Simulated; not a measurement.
# NBrSr2, a composed functional: a self-consistent calculation at fixed positions

Program: an electronic-structure code (development build), plane waves with its own PAW datasets. The cell is a known structure type with other elements put in, at an estimated volume. It was generated, and needn't be a real material.

## Input

Lengths are in Å, energies in eV and positions fractional. Keys for the starting density, mixing and convergence are left out.

```yaml
crystal:
  lattice:
    - [2.005212, 3.473123, 0.0]
    - [-2.005212, 3.473123, 0.0]
    - [0.0, -2.315415, 7.184133]
  atoms:
    - { symbol: "N", position: [0.5, 0.5, 0.5] }
    - { symbol: Br, position: [0.0, 0.0, 0.0] }
    - { symbol: Sr, position: [0.2308, 0.2308, 0.6924] }
    - { symbol: Sr, position: [0.7692, 0.7692, 0.3076] }
kpoints:
  mp_grid: { grid: [3, 3, 2], shift: [0, 0, 0] }
magnetization:
  spin_polarized: false
scf:
  occupations: { method: fermi_dirac }
hamiltonian:
  pseudopotentials: { kind: paw }
  xc:
    exchange: pbe
    correlation: pbe
    exx: { coeff: 0.157, omega: 0.208 }
basis:
  ecutwfc: 420
```

## Result

The hybrid ran on the mesh above. Its free energy and density were then corrected to a 5×5×3 mesh, by adding the change that a PBE run showed between the two meshes.

- Free energy: -10265.0292 eV per cell, -2566.2573 eV per atom (its zero depends on the PAW datasets)
- Valence electrons: 32
- k-points at the start of the run: 8
- Spin: not polarised

Electrons near each atom are the smooth valence density's integral over a sphere (radii in Å: N 1.02, Br 1.40, Sr 1.40). The spheres may overlap, only waves up to 11 Å⁻¹ are summed, and the values aren't ionic charges.

| Atom | Electrons |
|---|---|
| N 1 | 4.63 |
| Br 2 | 6.17 |
| Sr 3 | 8.08 |
| Sr 4 | 8.08 |

Long-wave Fourier components of the smooth valence density, as its integral over the cell times exp(-iG·r), in electrons:

| h k l | d, Å | Re | Im |
|---|---|---|---|
| 0 0 1 | 7.184 | -4.95 | 0.00 |
| 0 0 2 | 3.592 | -0.46 | 0.00 |
| 1 0 0 | 3.429 | 0.86 | 0.00 |
| 0 1 0 | 3.429 | 0.86 | 0.00 |
| 1 1 -1 | 3.429 | 0.86 | 0.00 |
| 1 0 -1 | 3.306 | -2.78 | 0.00 |
| 0 1 -1 | 3.306 | -2.78 | 0.00 |
| 1 1 0 | 3.306 | -2.78 | 0.00 |
| 1 0 1 | 2.919 | 14.3 | 0.00 |
| 0 1 1 | 2.919 | 14.3 | 0.00 |
| 1 1 -2 | 2.919 | 14.3 | 0.00 |
| 0 1 -2 | 2.704 | 3.78 | 0.00 |
| 1 0 -2 | 2.704 | 3.78 | 0.00 |
| 1 1 1 | 2.704 | 3.78 | 0.00 |

This state isn't known to be the ground state.
